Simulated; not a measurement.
# Al4Cu2Mg2, PBE: a self-consistent calculation at fixed positions

Program: an electronic-structure code (development build), plane waves with its own PAW datasets. The cell is a slab in vacuum. It was generated, and needn't be a real material.

## Input

Lengths are in Å, energies in eV and positions fractional. Keys for the starting density, mixing and convergence are left out.

```yaml
crystal:
  lattice:
    - [5.040657, 0.0, 0.0]
    - [-0.147611, 7.177658, 0.0]
    - [0.0, 0.0, 11.946988]
  atoms:
    - { symbol: Al, position: [0.412239, 0.919134, 0.095885] }
    - { symbol: Al, position: [0.910338, 0.438418, 0.222574] }
    - { symbol: Al, position: [0.885659, 0.060068, 0.22783] }
    - { symbol: Al, position: [0.441699, 0.53817, 0.101371] }
    - { symbol: Cu, position: [0.731759, 0.773675, 0.247629] }
    - { symbol: Cu, position: [0.643362, 0.298821, 0.081226] }
    - { symbol: Mg, position: [0.269318, 0.723529, 0.305989] }
    - { symbol: Mg, position: [0.448547, 0.202187, 0.299615] }
kpoints:
  mp_grid: { grid: [4, 3, 1], shift: [0.5, 0.0, 0.0] }
magnetization:
  spin_polarized: false
scf:
  occupations: { method: fermi_dirac }
  lower_state_search: "off"
hamiltonian:
  pseudopotentials: { kind: paw }
  xc: pbe
basis:
  ecutwfc: 420
```

## Result

- Free energy: -19242.4154 eV per cell, -2405.3019 eV per atom (its zero depends on the PAW datasets)
- Energy extrapolated to zero smearing: -19242.3252 eV per cell
- Valence electrons: 70
- k-points at the start of the run: 6
- Spin: not polarised

Electrons near each atom are the smooth valence density's integral over a sphere (radii in Å: Al 1.40, Cu 1.40, Mg 1.40). The spheres may overlap, only waves up to 11 Å⁻¹ are summed, and the values aren't ionic charges.

| Atom | Electrons |
|---|---|
| Al 1 | 1.78 |
| Al 2 | 2.00 |
| Al 3 | 2.12 |
| Al 4 | 2.26 |
| Cu 5 | 18.60 |
| Cu 6 | 18.60 |
| Mg 7 | 8.87 |
| Mg 8 | 8.80 |

Long-wave Fourier components of the smooth valence density, as its integral over the cell times exp(-iG·r), in electrons:

| h k l | d, Å | Re | Im |
|---|---|---|---|
| 0 0 1 | 11.947 | 15.6 | -54.5 |
| 0 1 0 | 7.178 | -1.81 | 0.87 |
| 0 1 1 | 6.153 | 3.60 | -14.9 |
| 0 1 -1 | 6.153 | -13.9 | -12.9 |
| 0 0 2 | 5.973 | -25.1 | -9.71 |
| 1 0 0 | 5.040 | -21.8 | 20.0 |
| 1 0 1 | 4.643 | 5.77 | 29.0 |
| 1 0 -1 | 4.643 | -22.3 | -0.20 |
| 0 1 2 | 4.591 | -19.3 | -18.3 |
| 0 1 -2 | 4.591 | 7.05 | -28.5 |
| 1 -1 0 | 4.165 | -1.58 | -13.4 |
| 1 1 0 | 4.085 | 3.22 | 11.7 |
| 0 0 3 | 3.982 | 11.3 | 8.71 |
| 1 -1 1 | 3.933 | -11.8 | -13.1 |

This state isn't known to be the ground state.
